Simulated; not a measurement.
# TbO2, r2SCAN +U: a self-consistent calculation at fixed positions

Program: an electronic-structure code (development build), plane waves with its own PAW datasets. The cell is a known structure type with other elements put in, at an estimated volume. It was generated, and needn't be a real material.

## Input

Lengths are in Å, energies in eV and positions fractional. Keys for the starting density, mixing and convergence are left out.

```yaml
crystal:
  lattice:
    - [0.0, 2.54391076, 2.54391076]
    - [2.54391076, 0.0, 2.54391076]
    - [2.54391076, 2.54391076, 0.0]
  atoms:
    - { symbol: Tb, position: [0.0, 0.0, 0.0], spin: 7.0 }
    - { symbol: O, position: [0.25, 0.25, 0.25] }
    - { symbol: O, position: [0.75, 0.75, 0.75] }
kpoints:
  mp_grid: { grid: [6, 6, 6], shift: [0.0, 0.0, 0.0] }
magnetization:
  spin_polarized: true
scf:
  occupations: { method: gaussian, width: 0.0254 }
hamiltonian:
  pseudopotentials: { kind: paw }
  xc: r2scan
  hubbard:
    projectors: all-electron-ortho-atomic
    sites: [{ species: Tb, l: f, u_eff: 5.45 }]
basis:
  ecutwfc: 500
```

## Result

- Free energy: -11097.3973 eV per cell, -3699.1324 eV per atom (its zero depends on the PAW datasets)
- Energy extrapolated to zero smearing: -11097.3973 eV per cell
- Valence electrons: 31
- k-points at the start of the run: 16
- Spin: collinear
- Total spin moment of the cell: about 7.0 μB

Electrons near each atom are the smooth valence density's integral over a sphere (radii in Å: Tb 1.40, O 0.95). The spheres may overlap, only waves up to 11 Å⁻¹ are summed, and the values aren't ionic charges. The spin moments are the program's own, from other spheres that don't overlap.

| Atom | Electrons | Spin moment, μB |
|---|---|---|
| Tb 1 | 17.00 | 6.63 |
| O 2 | 5.86 | 0.14 |
| O 3 | 5.86 | 0.14 |

Eigenvalues of the Hubbard occupation matrices (spin up; spin down):

- Tb 1 4f: 0.99 0.99 0.99 0.99 0.99 0.99 0.99; 0.02 0.02 0.02 0.05 0.05 0.05 0.20

Long-wave Fourier components of the smooth valence density, as its integral over the cell times exp(-iG·r), in electrons:

| h k l | d, Å | Re | Im |
|---|---|---|---|
| 0 1 0 | 2.938 | 11.1 | 0.00 |
| 1 0 0 | 2.938 | 11.1 | 0.00 |
| 1 1 1 | 2.938 | 11.1 | 0.00 |
| 0 0 1 | 2.938 | 11.1 | 0.00 |
| 0 1 1 | 2.544 | 1.64 | 0.00 |
| 1 0 1 | 2.544 | 1.64 | 0.00 |
| 1 1 0 | 2.544 | 1.64 | 0.00 |
| 1 -1 0 | 1.799 | 11.5 | 0.00 |
| 1 2 1 | 1.799 | 11.5 | 0.00 |
| 2 1 1 | 1.799 | 11.5 | 0.00 |
| 0 1 -1 | 1.799 | 11.5 | 0.00 |
| 1 0 -1 | 1.799 | 11.5 | 0.00 |
| 1 1 2 | 1.799 | 11.5 | 0.00 |
| 0 2 1 | 1.534 | 4.63 | 0.00 |

This state isn't known to be the ground state. An open f shell has many self-consistent states, and a run often ends in a higher one.
